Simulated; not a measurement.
# In5Ho, r2SCAN: a self-consistent calculation at fixed positions

Program: an electronic-structure code (development build), plane waves with its own PAW datasets. The cell is a known structure type with other elements put in, then strained and with its atoms displaced. It was generated, and needn't be a real material.

## Input

Lengths are in Å, energies in eV and positions fractional. Keys for the starting density, mixing and convergence are left out.

```yaml
crystal:
  lattice:
    - [-0.006177, 4.13465, 4.094071]
    - [4.170102, -0.027127, 4.115022]
    - [4.167959, 4.153457, -0.024984]
  atoms:
    - { symbol: In, position: [0.375899, 0.378611, 0.337378] }
    - { symbol: In, position: [0.91411, 0.380068, 0.337276] }
    - { symbol: In, position: [0.376232, 0.377464, 0.911959] }
    - { symbol: In, position: [0.363018, 0.913959, 0.368298] }
    - { symbol: In, position: [0.987635, 0.983428, 0.042079] }
    - { symbol: Ho, position: [0.783092, 0.729576, 0.745552] }
kpoints:
  mp_grid: { grid: [4, 4, 4], shift: [0.0, 0.0, 0.5] }
magnetization:
  spin_polarized: false
scf:
  occupations: { method: gaussian, width: 0.0144 }
  lower_state_search: standard
hamiltonian:
  pseudopotentials: { kind: paw }
  xc: r2scan
basis:
  ecutwfc: 500
```

## Result

- Free energy: -39385.8092 eV per cell, -6564.3015 eV per atom (its zero depends on the PAW datasets)
- Energy extrapolated to zero smearing: -39385.8064 eV per cell
- Valence electrons: 86
- k-points at the start of the run: 32
- Spin: not polarised

Electrons near each atom are the smooth valence density's integral over a sphere (radii in Å: In 1.40, Ho 1.40). The spheres may overlap, only waves up to 11 Å⁻¹ are summed, and the values aren't ionic charges.

| Atom | Electrons |
|---|---|
| In 1 | 11.73 |
| In 2 | 11.70 |
| In 3 | 11.73 |
| In 4 | 11.66 |
| In 5 | 11.41 |
| Ho 6 | 18.86 |

Long-wave Fourier components of the smooth valence density, as its integral over the cell times exp(-iG·r), in electrons:

| h k l | d, Å | Re | Im |
|---|---|---|---|
| 0 1 0 | 4.810 | -5.50 | 2.13 |
| 0 0 1 | 4.807 | 0.48 | -5.18 |
| 1 0 0 | 4.777 | 1.29 | 0.69 |
| 1 1 1 | 4.768 | -0.49 | 0.88 |
| 0 1 1 | 4.172 | -14.9 | -4.00 |
| 1 0 1 | 4.157 | -12.2 | 1.11 |
| 1 1 0 | 4.117 | -10.4 | 3.48 |
| 1 -1 0 | 2.948 | 20.6 | -5.22 |
| 1 1 2 | 2.942 | 21.7 | -1.73 |
| 0 1 -1 | 2.942 | 20.1 | 0.64 |
| 1 0 -1 | 2.932 | 20.7 | -0.37 |
| 1 2 1 | 2.929 | 21.0 | 0.00 |
| 2 1 1 | 2.909 | 20.3 | -5.14 |
| 0 2 1 | 2.515 | 19.1 | -19.4 |

This state isn't known to be the ground state.
